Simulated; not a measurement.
# Cs4Cl4S4, a composed functional: a self-consistent calculation at fixed positions

Program: an electronic-structure code (development build), plane waves with its own PAW datasets. The cell is a known structure type with other elements put in, at an estimated volume. It was generated, and needn't be a real material.

## Input

Lengths are in Å, energies in eV and positions fractional. Keys for the starting density, mixing and convergence are left out.

```yaml
crystal:
  lattice:
    - [8.127762, 0.0, 0.0]
    - [0.0, 10.418313, 0.0]
    - [0.0, 0.0, 4.222214]
  atoms:
    - { symbol: Cs, position: [0.14, 0.138, 0.25] }
    - { symbol: Cs, position: [0.86, 0.862, 0.75] }
    - { symbol: Cs, position: [0.64, 0.362, 0.25] }
    - { symbol: Cs, position: [0.36, 0.638, 0.75] }
    - { symbol: Cl, position: [0.5, 0.79, 0.25] }
    - { symbol: Cl, position: [0.5, 0.21, 0.75] }
    - { symbol: Cl, position: [0.0, 0.71, 0.25] }
    - { symbol: Cl, position: [0.0, 0.29, 0.75] }
    - { symbol: S, position: [0.77, 0.04, 0.25] }
    - { symbol: S, position: [0.23, 0.96, 0.75] }
    - { symbol: S, position: [0.27, 0.46, 0.25] }
    - { symbol: S, position: [0.73, 0.54, 0.75] }
kpoints:
  mp_grid: { grid: [3, 2, 4], shift: [0.5, 0.5, 0.5] }
magnetization:
  spin_polarized: false
scf:
  occupations: { method: fermi_dirac }
  lower_state_search: "off"
hamiltonian:
  pseudopotentials: { kind: paw }
  xc:
    exchange: { pbe: { weight: 1.0, kappa: 1.098, mu: 0.182 } }
    correlation: pbe
basis:
  ecutwfc: 420
```

## Result

- Free energy: -30424.2214 eV per cell, -2535.3518 eV per atom (its zero depends on the PAW datasets)
- Energy extrapolated to zero smearing: -30423.7533 eV per cell
- Valence electrons: 88
- k-points at the start of the run: 4
- Spin: not polarised

Electrons near each atom are the smooth valence density's integral over a sphere (radii in Å: Cs 1.40, Cl 1.28, S 1.32). The spheres may overlap, only waves up to 11 Å⁻¹ are summed, and the values aren't ionic charges.

| Atom | Electrons |
|---|---|
| Cs 1 | 6.75 |
| Cs 2 | 6.75 |
| Cs 3 | 6.75 |
| Cs 4 | 6.75 |
| Cl 5 | 6.13 |
| Cl 6 | 6.13 |
| Cl 7 | 6.13 |
| Cl 8 | 6.13 |
| S 9 | 4.98 |
| S 10 | 4.98 |
| S 11 | 4.98 |
| S 12 | 4.98 |

Long-wave Fourier components of the smooth valence density, as its integral over the cell times exp(-iG·r), in electrons:

| h k l | d, Å | Re | Im |
|---|---|---|---|
| 1 1 0 | 6.408 | 7.59 | 0.00 |
| 1 -1 0 | 6.408 | 7.59 | 0.00 |
| 0 2 0 | 5.209 | -7.59 | 0.00 |
| 1 2 0 | 4.386 | -7.93 | 0.00 |
| 1 -2 0 | 4.386 | 7.93 | 0.00 |
| 2 0 0 | 4.064 | 1.22 | 0.00 |
| 0 1 1 | 3.913 | 0.80 | 0.00 |
| 0 1 -1 | 3.913 | -0.80 | 0.00 |
| 2 1 0 | 3.786 | -12.2 | 0.00 |
| 2 -1 0 | 3.786 | 12.2 | 0.00 |
| 1 1 1 | 3.526 | 4.71 | 0.00 |
| 1 1 -1 | 3.526 | -4.71 | 0.00 |
| 1 -1 1 | 3.526 | 4.71 | 0.00 |
| 1 -1 -1 | 3.526 | -4.71 | 0.00 |

This state isn't known to be the ground state.
